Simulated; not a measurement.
# C4NH3, a composed functional: a self-consistent calculation at fixed positions

Program: an electronic-structure code (development build), plane waves with its own PAW datasets. The system is an isolated atom, molecule or cluster in a periodic box.

## Input

Lengths are in Å, energies in eV and positions fractional. Keys for the starting density, mixing and convergence are left out.

```yaml
crystal:
  lattice:
    - [17.13866, 0.0, 0.0]
    - [0.0, 14.05209, 0.0]
    - [0.0, 0.0, 12.620029]
  atoms:
    - { symbol: C, position: [0.4624578, 0.553384592, 0.514368009] }
    - { symbol: C, position: [0.410857847, 0.489072241, 0.478792875] }
    - { symbol: "N", position: [0.361449676, 0.426867765, 0.439091429] }
    - { symbol: C, position: [0.54516374, 0.539207173, 0.500638815] }
    - { symbol: C, position: [0.615988627, 0.53440346, 0.480745351] }
    - { symbol: H, position: [0.440335751, 0.605656769, 0.560908571] }
    - { symbol: H, position: [0.323324378, 0.394343231, 0.486458825] }
    - { symbol: H, position: [0.676675622, 0.523088069, 0.467651716] }
kpoints:
  mp_grid: { grid: [1, 1, 1], shift: [0.0, 0.0, 0.0] }
magnetization:
  spin_polarized: false
scf:
  occupations: { method: gaussian, width: 0.0864 }
  lower_state_search: "off"
hamiltonian:
  pseudopotentials: { kind: paw }
  xc: { exchange: { slater: 0.61, b88: 0.39 }, correlation: pbe }
basis:
  ecutwfc: 420
```

## Result

- Free energy: -1387.5037 eV per cell, -173.4380 eV per atom (its zero depends on the PAW datasets)
- Energy extrapolated to zero smearing: -1387.5037 eV per cell
- Valence electrons: 24
- k-points at the start of the run: 1
- Spin: not polarised

Electrons near each atom are the smooth valence density's integral over a sphere (radii in Å: C 1.06, N 1.02, H 0.66). The spheres may overlap, only waves up to 11 Å⁻¹ are summed, and the values aren't ionic charges.

| Atom | Electrons |
|---|---|
| C 1 | 4.76 |
| C 2 | 4.50 |
| N 3 | 5.27 |
| C 4 | 4.50 |
| C 5 | 4.40 |
| H 6 | 0.93 |
| H 7 | 0.96 |
| H 8 | 0.84 |

Long-wave Fourier components of the smooth valence density, as its integral over the cell times exp(-iG·r), in electrons:

| h k l | d, Å | Re | Im |
|---|---|---|---|
| 1 0 0 | 17.139 | -18.9 | -3.34 |
| 0 1 0 | 14.052 | -22.1 | 0.79 |
| 0 0 1 | 12.620 | -22.7 | -2.48 |
| 1 1 0 | 10.867 | 14.7 | 1.27 |
| 1 -1 0 | 10.867 | 20.2 | 4.19 |
| 1 0 1 | 10.162 | 16.8 | 4.42 |
| 1 0 -1 | 10.162 | 19.1 | 1.50 |
| 0 1 1 | 9.389 | 19.8 | 1.40 |
| 0 1 -1 | 9.389 | 21.9 | -3.14 |
| 2 0 0 | 8.569 | 7.42 | 4.47 |
| 1 1 1 | 8.235 | -12.3 | -1.41 |
| 1 1 -1 | 8.235 | -15.8 | -0.45 |
| 1 -1 1 | 8.235 | -18.8 | -6.09 |
| 1 -1 -1 | 8.235 | -19.3 | -1.65 |

This state isn't known to be the ground state.
